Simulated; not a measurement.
# Se2HgCo2, r2SCAN: a self-consistent calculation at fixed positions

Program: an electronic-structure code (development build), plane waves with its own PAW datasets. The cell is a known structure type with other elements put in, then strained and with its atoms displaced. It was generated, and needn't be a real material.

## Input

Lengths are in Å, energies in eV and positions fractional. Keys for the starting density, mixing and convergence are left out.

```yaml
crystal:
  lattice:
    - [-0.006927, 3.989575, -0.019875]
    - [3.91429, -0.006927, 0.019875]
    - [1.919265, 2.02574, -6.74108]
  atoms:
    - { symbol: Se, position: [0.364849, 0.338432, 0.30373] }
    - { symbol: Se, position: [0.648349, 0.652451, 0.693964] }
    - { symbol: Hg, position: [0.976862, 0.986993, 0.005326] }
    - { symbol: Co, position: [0.759314, 0.260537, 0.491149] }
    - { symbol: Co, position: [0.237292, 0.753542, 0.501528] }
kpoints:
  mp_grid: { grid: [5, 5, 3], shift: [0.5, 0.5, 0.0] }
magnetization:
  spin_polarized: false
scf:
  occupations: { method: fermi_dirac }
  lower_state_search: "off"
hamiltonian:
  pseudopotentials: { kind: paw }
  xc: r2scan
basis:
  ecutwfc: 500
```

## Result

- Free energy: -35047.1535 eV per cell, -7009.4307 eV per atom (its zero depends on the PAW datasets)
- Energy extrapolated to zero smearing: -35047.0640 eV per cell
- Valence electrons: 86
- k-points at the start of the run: 38
- Spin: not polarised

Electrons near each atom are the smooth valence density's integral over a sphere (radii in Å: Se 1.40, Hg 1.40, Co 1.39). The spheres may overlap, only waves up to 11 Å⁻¹ are summed, and the values aren't ionic charges.

| Atom | Electrons |
|---|---|
| Se 1 | 15.14 |
| Se 2 | 15.11 |
| Hg 3 | 18.51 |
| Co 4 | 16.72 |
| Co 5 | 16.72 |

Long-wave Fourier components of the smooth valence density, as its integral over the cell times exp(-iG·r), in electrons:

| h k l | d, Å | Re | Im |
|---|---|---|---|
| 0 0 1 | 6.741 | -23.5 | -1.40 |
| 1 0 1 | 3.836 | 0.89 | 2.06 |
| 1 0 0 | 3.815 | 1.07 | 2.80 |
| 0 1 0 | 3.769 | 0.52 | 0.84 |
| 0 1 1 | 3.749 | -0.29 | 0.19 |
| 0 0 2 | 3.370 | 22.3 | 0.05 |
| 1 0 2 | 2.998 | 33.8 | 0.42 |
| 1 0 -1 | 2.969 | 30.0 | 1.25 |
| 0 1 -1 | 2.966 | 34.6 | 1.78 |
| 0 1 2 | 2.937 | 33.8 | 1.07 |
| 1 -1 0 | 2.799 | 8.15 | -2.04 |
| 1 1 1 | 2.789 | 8.02 | 2.41 |
| 1 -1 1 | 2.598 | 25.8 | 2.69 |
| 1 1 0 | 2.577 | 27.8 | 1.76 |

This state isn't known to be the ground state.
